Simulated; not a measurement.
# PrH5, r2SCAN: a self-consistent calculation at fixed positions

Program: an electronic-structure code (development build), plane waves with its own PAW datasets. The system is an isolated atom, molecule or cluster in a periodic box.

## Input

Lengths are in Å, energies in eV and positions fractional. Keys for the starting density, mixing and convergence are left out.

```yaml
crystal:
  lattice:
    - [14.2594, 0.0, 0.0]
    - [0.0, 14.276841, 0.0]
    - [0.0, 0.0, 14.944081]
  atoms:
    - { symbol: Pr, position: [0.52312709, 0.475778754, 0.502474657], spin: 2 }
    - { symbol: H, position: [0.361907652, 0.43230095, 0.475924779] }
    - { symbol: H, position: [0.567440244, 0.638534474, 0.488359505] }
    - { symbol: H, position: [0.638092348, 0.361465526, 0.539042815] }
    - { symbol: H, position: [0.553675363, 0.453323503, 0.34532641] }
    - { symbol: H, position: [0.489076317, 0.498134976, 0.65467359] }
kpoints:
  mp_grid: { grid: [1, 1, 1], shift: [0.0, 0.0, 0.0] }
magnetization:
  spin_polarized: true
scf:
  occupations: { method: fermi_dirac, width: 0.0249 }
hamiltonian:
  pseudopotentials: { kind: paw }
  xc: r2scan
basis:
  ecutwfc: 500
```

## Result

- Free energy: -7021.5230 eV per cell, -1170.2538 eV per atom (its zero depends on the PAW datasets)
- Energy extrapolated to zero smearing: -7021.5222 eV per cell
- Valence electrons: 18
- k-points at the start of the run: 1
- Spin: collinear
- Total spin moment of the cell: about 0.0 μB

Electrons near each atom are the smooth valence density's integral over a sphere (radii in Å: Pr 1.40, H 0.66). The spheres may overlap, only waves up to 11 Å⁻¹ are summed, and the values aren't ionic charges. The spin moments are the program's own, from other spheres that don't overlap.

| Atom | Electrons | Spin moment, μB |
|---|---|---|
| Pr 1 | 10.25 | 2.03 |
| H 2 | 0.54 | -0.36 |
| H 3 | 0.54 | -0.36 |
| H 4 | 0.56 | -0.28 |
| H 5 | 0.54 | -0.42 |
| H 6 | 0.55 | -0.37 |

Long-wave Fourier components of the smooth valence density, as its integral over the cell times exp(-iG·r), in electrons:

| h k l | d, Å | Re | Im |
|---|---|---|---|
| 0 0 1 | 14.944 | -16.4 | 0.23 |
| 0 1 0 | 14.277 | -16.3 | -2.63 |
| 1 0 0 | 14.259 | -16.3 | 2.47 |
| 0 1 1 | 10.323 | 14.7 | 2.17 |
| 0 1 -1 | 10.323 | 14.8 | 2.57 |
| 1 0 1 | 10.316 | 14.8 | -2.49 |
| 1 0 -1 | 10.316 | 14.7 | -2.01 |
| 1 1 0 | 10.089 | 15.2 | 0.15 |
| 1 -1 0 | 10.089 | 14.5 | -4.03 |
| 1 1 1 | 8.362 | -13.7 | 0.28 |
| 1 1 -1 | 8.362 | -13.7 | -0.52 |
| 1 -1 1 | 8.362 | -13.4 | 3.69 |
| 1 -1 -1 | 8.362 | -13.0 | 3.55 |
| 0 0 2 | 7.472 | 12.8 | -0.39 |

This state isn't known to be the ground state.
